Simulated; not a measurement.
# O12Pb3Te2Mg2, a composed functional: a self-consistent calculation at fixed positions

Program: an electronic-structure code (development build), plane waves with its own PAW datasets. The cell is a crystal's, with a point defect. It was generated, and needn't be a real material.

## Input

Lengths are in Å, energies in eV and positions fractional. Keys for the starting density, mixing and convergence are left out.

```yaml
crystal:
  lattice:
    - [-3.927899, 7.870739, 3.971731]
    - [3.863038, -0.04463, 3.996131]
    - [3.829015, 3.891231, -0.010607]
  atoms:
    - { symbol: O, position: [0.376532, 0.614388, 0.286562] }
    - { symbol: O, position: [0.854574, 0.125928, 0.261099] }
    - { symbol: O, position: [0.125666, 0.861251, 0.275205] }
    - { symbol: O, position: [0.623024, 0.337843, 0.274975] }
    - { symbol: O, position: [0.130218, 0.875034, 0.767242] }
    - { symbol: O, position: [0.645636, 0.346709, 0.751141] }
    - { symbol: O, position: [0.375778, 0.636131, 0.753907] }
    - { symbol: O, position: [0.873259, 0.127549, 0.774936] }
    - { symbol: O, position: [0.129741, 0.344007, 0.756179] }
    - { symbol: O, position: [0.603868, 0.850393, 0.761611] }
    - { symbol: O, position: [0.378847, 0.086262, 0.275163] }
    - { symbol: O, position: [0.846557, 0.652283, 0.277901] }
    - { symbol: Pb, position: [0.101891, 0.381019, 0.286631] }
    - { symbol: Pb, position: [0.639624, 0.857001, 0.263887] }
    - { symbol: Pb, position: [0.3845, 0.145457, 0.702114] }
    - { symbol: Te, position: [0.259347, 0.771772, 0.507314] }
    - { symbol: Te, position: [0.738932, 0.271039, 0.518403] }
    - { symbol: Mg, position: [0.992699, 0.00101, 0.986513] }
    - { symbol: Mg, position: [0.502605, 0.481744, 0.021767] }
kpoints:
  mp_grid: { grid: [2, 4, 4], shift: [0.0, 0.0, 0.5] }
magnetization:
  spin_polarized: false
scf:
  occupations: { method: fermi_dirac }
  lower_state_search: "off"
hamiltonian:
  pseudopotentials: { kind: paw }
  xc: { exchange: { rpw86: 0.33, b88: 0.67 }, correlation: pbesol }
total_charge: 1
basis:
  ecutwfc: 420
```

## Result

- Free energy: -60696.2170 eV per cell, -3194.5377 eV per atom (its zero depends on the PAW datasets)
- Energy extrapolated to zero smearing: -60695.9941 eV per cell
- Valence electrons: 165
- k-points at the start of the run: 16
- Spin: not polarised

Electrons near each atom are the smooth valence density's integral over a sphere (radii in Å: O 0.95, Pb 1.40, Te 1.40, Mg 1.40). The spheres may overlap, only waves up to 11 Å⁻¹ are summed, and the values aren't ionic charges.

| Atom | Electrons |
|---|---|
| O 1 | 5.73 |
| O 2 | 5.57 |
| O 3 | 5.60 |
| O 4 | 5.77 |
| O 5 | 5.73 |
| O 6 | 6.14 |
| O 7 | 5.74 |
| O 8 | 5.65 |
| O 9 | 5.55 |
| O 10 | 5.57 |
| O 11 | 5.89 |
| O 12 | 5.69 |
| Pb 13 | 11.72 |
| Pb 14 | 11.79 |
| Pb 15 | 11.81 |
| Te 16 | 15.56 |
| Te 17 | 15.99 |
| Mg 18 | 10.51 |
| Mg 19 | 10.00 |

Long-wave Fourier components of the smooth valence density, as its integral over the cell times exp(-iG·r), in electrons:

| h k l | d, Å | Re | Im |
|---|---|---|---|
| 1 0 0 | 9.101 | -11.2 | -4.71 |
| 0 1 0 | 4.811 | 8.32 | -7.76 |
| 1 0 1 | 4.718 | 13.0 | -2.09 |
| 0 1 1 | 4.655 | 11.6 | 9.19 |
| 1 -1 0 | 4.569 | -8.78 | 6.44 |
| 2 0 0 | 4.551 | -8.39 | -9.43 |
| 0 0 1 | 4.515 | -16.3 | -8.26 |
| 1 1 1 | 4.499 | -0.09 | 15.6 |
| 1 1 0 | 3.995 | 30.5 | -2.47 |
| 2 0 1 | 3.924 | 29.7 | -1.05 |
| 1 -1 -1 | 3.862 | 30.0 | 6.08 |
| 2 -1 0 | 3.610 | -3.34 | 10.5 |
| 2 1 1 | 3.609 | -5.49 | 10.8 |
| 1 0 -1 | 3.596 | -4.14 | 8.18 |

This state isn't known to be the ground state.
